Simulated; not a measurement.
# Ag2Be4, r2SCAN: a self-consistent calculation at fixed positions

Program: an electronic-structure code (development build), plane waves with its own PAW datasets. The cell is strained, with displaced atoms. It was generated, and needn't be a real material.

## Input

Lengths are in Å, energies in eV and positions fractional. Keys for the starting density, mixing and convergence are left out.

```yaml
crystal:
  lattice:
    - [-0.029114, 3.089531, 3.14178]
    - [3.07435, 0.002457, 3.110208]
    - [3.073461, 3.057071, 0.003346]
  atoms:
    - { symbol: Ag, position: [0.969388, 0.028059, 0.991136] }
    - { symbol: Ag, position: [0.236399, 0.265351, 0.234505] }
    - { symbol: Be, position: [0.610227, 0.637541, 0.608753] }
    - { symbol: Be, position: [0.149974, 0.632708, 0.580396] }
    - { symbol: Be, position: [0.644917, 0.597542, 0.09432] }
    - { symbol: Be, position: [0.614492, 0.122726, 0.624486] }
kpoints:
  mp_grid: { grid: [5, 5, 5], shift: [0.0, 0.0, 0.5] }
magnetization:
  spin_polarized: false
scf:
  occupations: { method: fermi_dirac }
  lower_state_search: "off"
hamiltonian:
  pseudopotentials: { kind: paw }
  xc: r2scan
basis:
  ecutwfc: 500
```

## Result

- Free energy: -15580.6082 eV per cell, -2596.7680 eV per atom (its zero depends on the PAW datasets)
- Energy extrapolated to zero smearing: -15580.5975 eV per cell
- Valence electrons: 46
- k-points at the start of the run: 63
- Spin: not polarised

Electrons near each atom are the smooth valence density's integral over a sphere (radii in Å: Ag 1.40, Be 1.31). The spheres may overlap, only waves up to 11 Å⁻¹ are summed, and the values aren't ionic charges.

| Atom | Electrons |
|---|---|
| Ag 1 | 18.54 |
| Ag 2 | 18.53 |
| Be 3 | 2.37 |
| Be 4 | 2.34 |
| Be 5 | 2.42 |
| Be 6 | 2.36 |

Long-wave Fourier components of the smooth valence density, as its integral over the cell times exp(-iG·r), in electrons:

| h k l | d, Å | Re | Im |
|---|---|---|---|
| 1 0 0 | 3.609 | 13.7 | -10.2 |
| 1 1 1 | 3.564 | 11.7 | 13.6 |
| 0 1 0 | 3.561 | 11.2 | -15.2 |
| 0 0 1 | 3.559 | 14.0 | -12.1 |
| 1 1 0 | 3.124 | 0.14 | 0.33 |
| 0 1 1 | 3.088 | -0.18 | -1.59 |
| 1 0 1 | 3.072 | -0.12 | 0.82 |
| 1 0 -1 | 2.206 | 18.8 | 1.32 |
| 2 1 1 | 2.203 | 18.4 | 4.12 |
| 1 -1 0 | 2.188 | 17.9 | 5.06 |
| 1 2 1 | 2.187 | 18.6 | -1.02 |
| 0 1 -1 | 2.178 | 18.2 | -3.99 |
| 1 1 2 | 2.167 | 18.3 | 2.84 |
| 2 1 0 | 1.891 | 6.89 | 9.19 |

This state isn't known to be the ground state.
